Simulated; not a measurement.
# Ge2Mo10B4, r2SCAN: a self-consistent calculation at fixed positions

Program: an electronic-structure code (development build), plane waves with its own PAW datasets. The cell is a known structure type with other elements put in, then strained and with its atoms displaced. It was generated, and needn't be a real material.

## Input

Lengths are in Å, energies in eV and positions fractional. Keys for the starting density, mixing and convergence are left out.

```yaml
crystal:
  lattice:
    - [-0.001677, 6.09274, -0.002073]
    - [6.084821, -0.001677, -0.003278]
    - [3.044579, 3.047433, -5.588704]
  atoms:
    - { symbol: Ge, position: [0.299027, 0.224336, 0.501641] }
    - { symbol: Ge, position: [0.759124, 0.74404, 0.492165] }
    - { symbol: Mo, position: [0.783801, 0.314473, 0.775355] }
    - { symbol: Mo, position: [0.273457, 0.447153, 0.721065] }
    - { symbol: Mo, position: [0.468081, 0.933065, 0.7291] }
    - { symbol: Mo, position: [0.008782, 0.792484, 0.693402] }
    - { symbol: Mo, position: [0.629006, 0.498839, 0.349611] }
    - { symbol: Mo, position: [0.20717, 0.731643, 0.289019] }
    - { symbol: Mo, position: [0.030625, 0.216802, 0.279755] }
    - { symbol: Mo, position: [0.515958, 0.00022, 0.277316] }
    - { symbol: Mo, position: [0.95784, 0.01034, 0.025609] }
    - { symbol: Mo, position: [0.502552, 0.513586, 0.00289] }
    - { symbol: B, position: [0.876195, 0.3804, 0.021939] }
    - { symbol: B, position: [0.382453, 0.144538, 0.994381] }
    - { symbol: B, position: [0.086154, 0.591327, 0.013971] }
    - { symbol: B, position: [0.590131, 0.848706, 0.049361] }
kpoints:
  mp_grid: { grid: [4, 4, 3], shift: [0.5, 0.0, 0.0] }
magnetization:
  spin_polarized: false
scf:
  occupations: { method: fermi_dirac }
  lower_state_search: "off"
hamiltonian:
  pseudopotentials: { kind: paw }
  xc: r2scan
basis:
  ecutwfc: 500
```

## Result

- Free energy: -58906.6916 eV per cell, -3681.6682 eV per atom (its zero depends on the PAW datasets)
- Energy extrapolated to zero smearing: -58906.5429 eV per cell
- Valence electrons: 180
- k-points at the start of the run: 24
- Spin: not polarised

Electrons near each atom are the smooth valence density's integral over a sphere (radii in Å: Ge 1.40, Mo 1.40, B 1.15). The spheres may overlap, only waves up to 11 Å⁻¹ are summed, and the values aren't ionic charges.

| Atom | Electrons |
|---|---|
| Ge 1 | 14.16 |
| Ge 2 | 13.86 |
| Mo 3 | 13.06 |
| Mo 4 | 13.12 |
| Mo 5 | 12.83 |
| Mo 6 | 12.88 |
| Mo 7 | 13.23 |
| Mo 8 | 13.06 |
| Mo 9 | 12.85 |
| Mo 10 | 13.32 |
| Mo 11 | 13.10 |
| Mo 12 | 13.07 |
| B 13 | 3.28 |
| B 14 | 3.05 |
| B 15 | 3.07 |
| B 16 | 3.27 |

Long-wave Fourier components of the smooth valence density, as its integral over the cell times exp(-iG·r), in electrons:

| h k l | d, Å | Re | Im |
|---|---|---|---|
| 0 0 1 | 5.586 | -11.8 | -2.00 |
| 1 0 1 | 5.351 | 4.16 | 7.52 |
| 1 0 0 | 5.348 | -7.54 | -2.97 |
| 0 1 1 | 5.346 | 1.11 | -12.8 |
| 0 1 0 | 5.341 | -0.19 | 1.65 |
| 1 -1 0 | 4.307 | 14.9 | -1.54 |
| 1 1 1 | 4.304 | 16.2 | -6.50 |
| 1 1 2 | 3.412 | 7.19 | 10.7 |
| 1 -1 -1 | 3.411 | -11.7 | 16.5 |
| 1 -1 1 | 3.410 | -4.69 | 8.52 |
| 1 1 0 | 3.407 | -0.54 | -2.13 |
| 1 0 2 | 3.178 | -9.51 | 1.80 |
| 0 1 2 | 3.178 | 1.62 | -8.27 |
| 1 0 -1 | 3.176 | 3.74 | 1.80 |

This state isn't known to be the ground state.
